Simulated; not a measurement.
# RuO6SrZn, r2SCAN: a self-consistent calculation at fixed positions

Program: an electronic-structure code (development build), plane waves with its own PAW datasets. The cell is a crystal's, with a point defect. It was generated, and needn't be a real material.

## Input

Lengths are in Å, energies in eV and positions fractional. Keys for the starting density, mixing and convergence are left out.

```yaml
crystal:
  lattice:
    - [-0.001408, 5.468931, 0.002234]
    - [5.496655, -0.001408, -0.000875]
    - [2.748252, 2.732159, -3.953521]
  atoms:
    - { symbol: Ru, position: [0.512193, 0.499147, 0.977155] }
    - { symbol: O, position: [0.257813, 0.276655, 0.48111] }
    - { symbol: O, position: [0.739622, 0.753807, 0.507445] }
    - { symbol: O, position: [0.247654, 0.279459, 0.997184] }
    - { symbol: O, position: [0.287817, 0.790034, 0.966689] }
    - { symbol: O, position: [0.812763, 0.727735, 0.964904] }
    - { symbol: O, position: [0.69228, 0.223069, 0.977939] }
    - { symbol: Sr, position: [0.780211, 0.27344, 0.4949] }
    - { symbol: Zn, position: [0.993304, 0.982283, 0.008934] }
kpoints:
  mp_grid: { grid: [4, 4, 5], shift: [0.0, 0.0, 0.0] }
magnetization:
  spin_polarized: false
scf:
  occupations: { method: tetrahedron }
  lower_state_search: "off"
hamiltonian:
  pseudopotentials: { kind: paw }
  xc: r2scan
basis:
  ecutwfc: 500
```

## Result

- Free energy: -16178.1860 eV per cell, -1797.5762 eV per atom (its zero depends on the PAW datasets)
- Valence electrons: 74
- k-points at the start of the run: 42
- Spin: not polarised

Electrons near each atom are the smooth valence density's integral over a sphere (radii in Å: Ru 1.40, O 0.95, Sr 1.40, Zn 1.40). The spheres may overlap, only waves up to 11 Å⁻¹ are summed, and the values aren't ionic charges.

| Atom | Electrons |
|---|---|
| Ru 1 | 16.17 |
| O 2 | 5.58 |
| O 3 | 5.68 |
| O 4 | 5.68 |
| O 5 | 5.62 |
| O 6 | 5.62 |
| O 7 | 5.71 |
| Sr 8 | 8.07 |
| Zn 9 | 12.02 |

Long-wave Fourier components of the smooth valence density, as its integral over the cell times exp(-iG·r), in electrons:

| h k l | d, Å | Re | Im |
|---|---|---|---|
| 0 1 1 | 4.514 | -2.40 | 5.43 |
| 0 1 0 | 4.513 | -3.55 | -5.40 |
| 1 0 0 | 4.500 | -2.57 | 7.17 |
| 1 0 1 | 4.496 | -5.14 | -8.17 |
| 0 0 1 | 3.954 | 24.4 | 3.51 |
| 1 -1 0 | 3.878 | 23.8 | -2.90 |
| 1 1 1 | 3.876 | 23.6 | 5.69 |
| 1 -1 -1 | 2.770 | 11.0 | -4.43 |
| 1 1 0 | 2.768 | 11.2 | 1.87 |
| 1 -1 1 | 2.768 | 12.4 | -4.45 |
| 1 1 2 | 2.768 | 10.8 | 3.75 |
| 0 2 1 | 2.748 | 13.2 | -0.98 |
| 2 0 1 | 2.735 | 14.2 | -0.84 |
| 0 1 2 | 2.377 | -0.73 | -5.71 |

This state isn't known to be the ground state.
